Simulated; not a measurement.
# Ga2CaV2, PBE0: a self-consistent calculation at fixed positions

Program: an electronic-structure code (development build), plane waves with its own PAW datasets. The cell is a known structure type with other elements put in, at an estimated volume. It was generated, and needn't be a real material.

## Input

Lengths are in Å, energies in eV and positions fractional. Keys for the starting density, mixing and convergence are left out.

```yaml
crystal:
  lattice:
    - [0.0, 4.247948, 0.0]
    - [4.247948, 0.0, 0.0]
    - [2.123974, 2.123974, -5.468811]
  atoms:
    - { symbol: Ga, position: [0.38767, 0.38767, 0.22466] }
    - { symbol: Ga, position: [0.61233, 0.61233, 0.77534] }
    - { symbol: Ca, position: [0.0, 0.0, 0.0] }
    - { symbol: V, position: [0.75, 0.25, 0.5], spin: 2.0 }
    - { symbol: V, position: [0.25, 0.75, 0.5], spin: -2.0 }
kpoints:
  mp_grid: { grid: [5, 5, 4], shift: [0, 0, 0] }
magnetization:
  spin_polarized: true
scf:
  occupations: { method: methfessel_paxton, width: 0.1196 }
hamiltonian:
  pseudopotentials: { kind: paw }
  xc: pbe0
basis:
  ecutwfc: 420
```

## Result

- Free energy: -15207.9636 eV per cell, -3041.5927 eV per atom (its zero depends on the PAW datasets)
- Energy extrapolated to zero smearing: -15207.9637 eV per cell
- Valence electrons: 62
- k-points at the start of the run: 33
- Spin: collinear
- Total spin moment of the cell: about 0.0 μB

Electrons near each atom are the smooth valence density's integral over a sphere (radii in Å: Ga 1.40, Ca 1.40, V 1.40). The spheres may overlap, only waves up to 11 Å⁻¹ are summed, and the values aren't ionic charges. The spin moments are the program's own, from other spheres that don't overlap.

| Atom | Electrons | Spin moment, μB |
|---|---|---|
| Ga 1 | 12.30 | 0.00 |
| Ga 2 | 12.30 | 0.00 |
| Ca 3 | 8.45 | 0.00 |
| V 4 | 12.04 | 2.39 |
| V 5 | 12.03 | -2.39 |

Long-wave Fourier components of the smooth valence density, as its integral over the cell times exp(-iG·r), in electrons:

| h k l | d, Å | Re | Im |
|---|---|---|---|
| 0 0 1 | 5.469 | -10.7 | 0.00 |
| 0 1 0 | 3.960 | -8.99 | 0.00 |
| 0 1 1 | 3.960 | -9.00 | 0.00 |
| 1 0 0 | 3.960 | -8.99 | 0.00 |
| 1 0 1 | 3.960 | -9.00 | 0.00 |
| 1 1 1 | 3.004 | 7.22 | 0.00 |
| 1 -1 0 | 3.004 | 7.21 | 0.00 |
| 0 1 2 | 2.767 | 14.2 | 0.00 |
| 0 1 -1 | 2.767 | 14.2 | 0.00 |
| 1 0 2 | 2.767 | 14.2 | 0.00 |
| 1 0 -1 | 2.767 | 14.2 | 0.00 |
| 0 0 2 | 2.734 | 4.23 | 0.00 |
| 1 1 0 | 2.633 | 22.6 | 0.00 |
| 1 1 2 | 2.633 | 22.6 | 0.00 |

This state isn't known to be the ground state.
